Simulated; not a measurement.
# Ba2Ti2O6, r2SCAN: a self-consistent calculation at fixed positions

Program: an electronic-structure code (development build), plane waves with its own PAW datasets. The cell matches entry 1507757 of the Crystallography Open Database, at 1.013 times its volume per atom.

## Input

Lengths are in Å, energies in eV and positions fractional. Keys for the starting density, mixing and convergence are left out.

```yaml
crystal:
  lattice:
    - [4.02469955, 0.0, 4.02469955]
    - [0.0, 4.02469955, 0.0]
    - [4.02469955, 0.0, -4.02469955]
  atoms:
    - { symbol: Ba, position: [0.0, 0.5, 0.5] }
    - { symbol: Ba, position: [0.5, 0.5, 0.0] }
    - { symbol: Ti, position: [0.0, 0.0, 0.0] }
    - { symbol: Ti, position: [0.5, 0.0, 0.5] }
    - { symbol: O, position: [0.25, 0.0, 0.25] }
    - { symbol: O, position: [0.75, 0.0, 0.75] }
    - { symbol: O, position: [0.0, 0.5, 0.0] }
    - { symbol: O, position: [0.5, 0.5, 0.5] }
    - { symbol: O, position: [0.25, 0.0, 0.75] }
    - { symbol: O, position: [0.75, 0.0, 0.25] }
kpoints:
  mp_grid: { grid: [3, 5, 3], shift: [0.0, 0.5, 0.0] }
magnetization:
  spin_polarized: false
scf:
  occupations: { method: fermi_dirac, width: 0.0177 }
hamiltonian:
  pseudopotentials: { kind: paw }
  xc: r2scan
basis:
  ecutwfc: 500
```

## Result

- Free energy: -20367.5461 eV per cell, -2036.7546 eV per atom (its zero depends on the PAW datasets)
- Energy extrapolated to zero smearing: -20367.5461 eV per cell
- Valence electrons: 80
- k-points at the start of the run: 9
- Spin: not polarised

Electrons near each atom are the smooth valence density's integral over a sphere (radii in Å: Ba 1.40, Ti 1.40, O 0.95). The spheres may overlap, only waves up to 11 Å⁻¹ are summed, and the values aren't ionic charges.

| Atom | Electrons |
|---|---|
| Ba 1 | 7.43 |
| Ba 2 | 7.43 |
| Ti 3 | 11.53 |
| Ti 4 | 11.53 |
| O 5 | 5.73 |
| O 6 | 5.73 |
| O 7 | 5.73 |
| O 8 | 5.73 |
| O 9 | 5.73 |
| O 10 | 5.73 |

Long-wave Fourier components of the smooth valence density, as its integral over the cell times exp(-iG·r), in electrons:

| h k l | d, Å | Re | Im |
|---|---|---|---|
| 0 1 0 | 4.025 | 17.0 | 0.00 |
| 1 0 1 | 4.025 | 17.0 | 0.00 |
| 1 0 -1 | 4.025 | 17.0 | 0.00 |
| 0 0 2 | 2.846 | 11.0 | 0.00 |
| 1 1 1 | 2.846 | 11.0 | 0.00 |
| 1 1 -1 | 2.846 | 11.0 | 0.00 |
| 1 -1 1 | 2.846 | 11.0 | 0.00 |
| 1 -1 -1 | 2.846 | 11.0 | 0.00 |
| 2 0 0 | 2.846 | 11.0 | 0.00 |
| 0 1 2 | 2.324 | -14.4 | 0.00 |
| 0 1 -2 | 2.324 | -14.4 | 0.00 |
| 2 1 0 | 2.324 | -14.4 | 0.00 |
| 2 -1 0 | 2.324 | -14.4 | 0.00 |
| 0 2 0 | 2.012 | 29.9 | 0.00 |

This state isn't known to be the ground state.
